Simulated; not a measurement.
# YIr2Sb2, a composed functional: a self-consistent calculation at fixed positions

Program: an electronic-structure code (development build), plane waves with its own PAW datasets. The cell is a known structure type with other elements put in, then strained and with its atoms displaced. It was generated, and needn't be a real material.

## Input

Lengths are in Å, energies in eV and positions fractional. Keys for the starting density, mixing and convergence are left out.

```yaml
crystal:
  lattice:
    - [-0.18564, 4.499491, 0.003641]
    - [4.667121, -0.18564, -0.015353]
    - [2.258614, 2.152686, -5.174551]
  atoms:
    - { symbol: "Y", position: [0.012003, 0.999982, 0.982458] }
    - { symbol: Ir, position: [0.760119, 0.258374, 0.483927] }
    - { symbol: Ir, position: [0.252209, 0.753196, 0.494383] }
    - { symbol: Sb, position: [0.368619, 0.370504, 0.252408] }
    - { symbol: Sb, position: [0.623871, 0.629023, 0.740542] }
kpoints:
  mp_grid: { grid: [5, 4, 4], shift: [0.0, 0.5, 0.5] }
magnetization:
  spin_polarized: false
scf:
  occupations: { method: cold, width: 0.02 }
  lower_state_search: "off"
hamiltonian:
  pseudopotentials: { kind: paw }
  xc: { exchange: { rpbe: 0.32, pbe: 0.68 }, correlation: pbe }
basis:
  ecutwfc: 420
```

## Result

- Free energy: -40705.9474 eV per cell, -8141.1895 eV per atom (its zero depends on the PAW datasets)
- Energy extrapolated to zero smearing: -40705.9474 eV per cell
- Valence electrons: 75
- k-points at the start of the run: 40
- Spin: not polarised

Electrons near each atom are the smooth valence density's integral over a sphere (radii in Å: Y 1.40, Ir 1.40, Sb 1.40). The spheres may overlap, only waves up to 11 Å⁻¹ are summed, and the values aren't ionic charges.

| Atom | Electrons |
|---|---|
| Y 1 | 8.71 |
| Ir 2 | 16.07 |
| Ir 3 | 16.06 |
| Sb 4 | 13.47 |
| Sb 5 | 13.42 |

Long-wave Fourier components of the smooth valence density, as its integral over the cell times exp(-iG·r), in electrons:

| h k l | d, Å | Re | Im |
|---|---|---|---|
| 0 0 1 | 5.169 | -20.9 | -1.04 |
| 0 1 1 | 4.255 | -8.94 | 0.41 |
| 0 1 0 | 4.234 | -8.62 | 0.00 |
| 1 0 0 | 4.119 | -7.65 | -0.91 |
| 1 0 1 | 4.115 | -7.99 | -0.45 |
| 1 -1 0 | 3.370 | 3.00 | 0.03 |
| 1 1 1 | 3.108 | 2.70 | 1.21 |
| 1 -1 -1 | 2.831 | 23.0 | -2.23 |
| 1 -1 1 | 2.816 | 22.6 | 1.35 |
| 0 1 2 | 2.779 | 17.7 | 1.69 |
| 0 1 -1 | 2.761 | 17.9 | -0.87 |
| 1 0 -1 | 2.735 | 15.6 | -0.72 |
| 1 0 2 | 2.732 | 15.9 | 1.42 |
| 1 1 2 | 2.668 | 21.5 | 1.67 |

This state isn't known to be the ground state.
